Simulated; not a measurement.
# As11Ag3, PBE: a self-consistent calculation at fixed positions

Program: an electronic-structure code (development build), plane waves with its own PAW datasets. The cell is a known structure type with other elements put in, then strained and with its atoms displaced. It was generated, and needn't be a real material.

## Input

Lengths are in Å, energies in eV and positions fractional. Keys for the starting density, mixing and convergence are left out.

```yaml
crystal:
  lattice:
    - [6.865704, 3.861544, -0.021674]
    - [6.86043, -3.852469, -0.012016]
    - [3.382819, 0.009631, -6.071461]
  atoms:
    - { symbol: As, position: [0.708138, 0.227489, 0.550125] }
    - { symbol: As, position: [0.220847, 0.729289, 0.534771] }
    - { symbol: As, position: [0.363624, 0.954229, 0.284101] }
    - { symbol: As, position: [0.935891, 0.401445, 0.285425] }
    - { symbol: Ag, position: [0.682, 0.697474, 0.051914] }
    - { symbol: As, position: [0.183249, 0.196867, 0.045439] }
    - { symbol: As, position: [0.642808, 0.190124, 0.264539] }
    - { symbol: As, position: [0.194216, 0.653366, 0.261371] }
    - { symbol: Ag, position: [0.415806, 0.394381, 0.811055] }
    - { symbol: Ag, position: [0.989285, 0.015504, 0.991469] }
    - { symbol: As, position: [0.382217, 0.093879, 0.498015] }
    - { symbol: As, position: [0.084807, 0.404155, 0.491197] }
    - { symbol: As, position: [0.519913, 0.470152, 0.080949] }
    - { symbol: As, position: [0.916205, 0.922701, 0.725522] }
kpoints:
  mp_grid: { grid: [3, 3, 3], shift: [0.0, 0.0, 0.5] }
magnetization:
  spin_polarized: false
scf:
  occupations: { method: cold, width: 0.0131 }
  lower_state_search: "off"
hamiltonian:
  pseudopotentials: { kind: paw }
  xc: pbe
basis:
  ecutwfc: 420
```

## Result

- Free energy: -76183.6543 eV per cell, -5441.6896 eV per atom (its zero depends on the PAW datasets)
- Energy extrapolated to zero smearing: -76183.6543 eV per cell
- Valence electrons: 222
- k-points at the start of the run: 14
- Spin: not polarised

Electrons near each atom are the smooth valence density's integral over a sphere (radii in Å: As 1.40, Ag 1.40). The spheres may overlap, only waves up to 11 Å⁻¹ are summed, and the values aren't ionic charges.

| Atom | Electrons |
|---|---|
| As 1 | 14.43 |
| As 2 | 14.49 |
| As 3 | 14.59 |
| As 4 | 14.43 |
| Ag 5 | 18.07 |
| As 6 | 14.35 |
| As 7 | 14.88 |
| As 8 | 14.47 |
| Ag 9 | 18.20 |
| Ag 10 | 18.04 |
| As 11 | 14.39 |
| As 12 | 14.48 |
| As 13 | 14.82 |
| As 14 | 14.38 |

Long-wave Fourier components of the smooth valence density, as its integral over the cell times exp(-iG·r), in electrons:

| h k l | d, Å | Re | Im |
|---|---|---|---|
| 0 1 0 | 6.485 | 0.56 | -25.6 |
| 1 0 0 | 6.485 | -0.63 | -18.9 |
| 0 0 1 | 6.063 | 1.72 | -32.3 |
| 1 1 0 | 5.987 | 21.8 | 11.9 |
| 1 1 1 | 5.958 | -22.0 | 1.05 |
| 1 0 1 | 5.170 | -8.99 | 22.8 |
| 0 1 1 | 5.156 | -3.24 | 18.1 |
| 0 1 -1 | 3.942 | -1.97 | 1.49 |
| 1 0 -1 | 3.936 | 0.39 | 11.7 |
| 2 1 1 | 3.885 | 10.2 | -5.70 |
| 1 2 1 | 3.878 | 8.95 | -13.1 |
| 1 -1 0 | 3.857 | 4.16 | -7.18 |
| 1 2 0 | 3.545 | 7.84 | 2.36 |
| 2 1 0 | 3.545 | -2.75 | 4.48 |

This state isn't known to be the ground state.
